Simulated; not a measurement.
# As2Mn2O7, a composed functional: a self-consistent calculation at fixed positions

Program: an electronic-structure code (development build), plane waves with its own PAW datasets. The cell is a slab in vacuum. It was generated, and needn't be a real material.

## Input

Lengths are in Å, energies in eV and positions fractional. Keys for the starting density, mixing and convergence are left out.

```yaml
crystal:
  lattice:
    - [5.717915, 0.0, 0.0]
    - [0.676971, 4.816453, 0.0]
    - [0.0, 0.0, 21.47445307]
  atoms:
    - { symbol: As, position: [0.530867, 0.529991, 0.60418084] }
    - { symbol: As, position: [0.1296, 0.657011, 0.47718902] }
    - { symbol: Mn, position: [0.07561, 0.107519, 0.58517191] }
    - { symbol: Mn, position: [0.577305, 0.104365, 0.4926231] }
    - { symbol: O, position: [0.422278, 0.815313, 0.56660311] }
    - { symbol: O, position: [0.238737, 0.372106, 0.51675321] }
    - { symbol: O, position: [0.941098, 0.507835, 0.41727671] }
    - { symbol: O, position: [0.745046, 0.30461, 0.56504126] }
    - { symbol: O, position: [0.326212, 0.82492, 0.43272308] }
    - { symbol: O, position: [0.932504, 0.88542, 0.51304825] }
    - { symbol: O, position: [0.576122, 0.219863, 0.39581916] }
kpoints:
  mp_grid: { grid: [3, 4, 1], shift: [0.0, 0.0, 0.0] }
magnetization:
  spin_polarized: false
scf:
  occupations: { method: fermi_dirac }
  lower_state_search: "off"
hamiltonian:
  pseudopotentials: { kind: paw }
  xc:
    exchange: { pbe: { weight: 1.0, kappa: 0.508, mu: 0.2689 } }
    correlation: pbe
efield:
  axis: 3
  dipole_correction: true
basis:
  ecutwfc: 420
```

## Result

- Free energy: -21522.5232 eV per cell, -1956.5930 eV per atom (its zero depends on the PAW datasets)
- Energy extrapolated to zero smearing: -21522.1694 eV per cell
- Valence electrons: 102
- k-points at the start of the run: 7
- Spin: not polarised

Electrons near each atom are the smooth valence density's integral over a sphere (radii in Å: As 1.40, Mn 1.40, O 0.95). The spheres may overlap, only waves up to 11 Å⁻¹ are summed, and the values aren't ionic charges.

| Atom | Electrons |
|---|---|
| As 1 | 15.16 |
| As 2 | 16.22 |
| Mn 3 | 14.07 |
| Mn 4 | 13.93 |
| O 5 | 5.75 |
| O 6 | 5.74 |
| O 7 | 5.37 |
| O 8 | 5.71 |
| O 9 | 5.51 |
| O 10 | 5.76 |
| O 11 | 5.14 |

Long-wave Fourier components of the smooth valence density, as its integral over the cell times exp(-iG·r), in electrons:

| h k l | d, Å | Re | Im |
|---|---|---|---|
| 0 0 1 | 21.474 | -92.2 | 10.5 |
| 0 0 2 | 10.737 | 66.5 | -16.6 |
| 0 0 3 | 7.158 | -34.4 | 16.3 |
| 1 0 0 | 5.662 | -5.68 | -7.45 |
| 1 0 1 | 5.475 | 3.98 | 4.82 |
| 1 0 -1 | 5.475 | 3.49 | 10.3 |
| 0 0 4 | 5.369 | 6.44 | -10.1 |
| 1 0 2 | 5.008 | 0.99 | -3.51 |
| 1 0 -2 | 5.008 | 0.88 | -11.6 |
| 0 1 0 | 4.816 | -0.44 | -3.64 |
| 0 1 1 | 4.700 | 1.73 | 1.74 |
| 0 1 -1 | 4.700 | -3.84 | 3.25 |
| 1 0 3 | 4.441 | -6.73 | 3.57 |
| 1 0 -3 | 4.441 | -4.41 | 10.5 |

This state isn't known to be the ground state.
